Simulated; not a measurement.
# MgB2, r2SCAN: a self-consistent calculation at fixed positions

Program: an electronic-structure code (development build), plane waves with its own PAW datasets. The cell is strained, with displaced atoms. It was generated, and needn't be a real material.

## Input

Lengths are in Å, energies in eV and positions fractional. Keys for the starting density, mixing and convergence are left out.

```yaml
crystal:
  lattice:
    - [3.165306, -0.087829, 0.001231]
    - [-1.658715, 2.811782, 0.036692]
    - [0.001406, 0.049195, 3.490406]
  atoms:
    - { symbol: Mg, position: [0.972739, 0.013536, 0.992277] }
    - { symbol: B, position: [0.334581, 0.665362, 0.4937] }
    - { symbol: B, position: [0.664834, 0.34545, 0.500526] }
kpoints:
  mp_grid: { grid: [7, 6, 5], shift: [0.0, 0.0, 0.5] }
magnetization:
  spin_polarized: false
scf:
  occupations: { method: fermi_dirac }
  lower_state_search: "off"
hamiltonian:
  pseudopotentials: { kind: paw }
  xc: r2scan
basis:
  ecutwfc: 500
```

## Result

- Free energy: -2239.8570 eV per cell, -746.6190 eV per atom (its zero depends on the PAW datasets)
- Energy extrapolated to zero smearing: -2239.8427 eV per cell
- Valence electrons: 16
- k-points at the start of the run: 106
- Spin: not polarised

Electrons near each atom are the smooth valence density's integral over a sphere (radii in Å: Mg 1.40, B 1.15). The spheres may overlap, only waves up to 11 Å⁻¹ are summed, and the values aren't ionic charges.

| Atom | Electrons |
|---|---|
| Mg 1 | 9.22 |
| B 2 | 3.06 |
| B 3 | 3.04 |

Long-wave Fourier components of the smooth valence density, as its integral over the cell times exp(-iG·r), in electrons:

| h k l | d, Å | Re | Im |
|---|---|---|---|
| 0 0 1 | 3.489 | 4.04 | 0.31 |
| 1 -1 0 | 2.812 | 5.51 | 1.72 |
| 0 1 0 | 2.764 | 5.47 | -0.54 |
| 1 0 0 | 2.681 | 5.46 | 1.15 |
| 1 -1 -1 | 2.203 | 6.58 | 1.27 |
| 0 1 1 | 2.196 | 6.86 | -0.24 |
| 1 -1 1 | 2.176 | 6.41 | 1.85 |
| 1 0 1 | 2.142 | 6.46 | 1.32 |
| 0 1 -1 | 2.138 | 6.59 | -0.83 |
| 1 0 -1 | 2.111 | 6.51 | 0.72 |
| 0 0 2 | 1.745 | 5.73 | 0.52 |
| 1 -2 0 | 1.632 | 4.80 | 1.67 |
| 2 -1 0 | 1.581 | 4.41 | 2.00 |
| 1 1 0 | 1.555 | 4.77 | 0.41 |

This state isn't known to be the ground state.
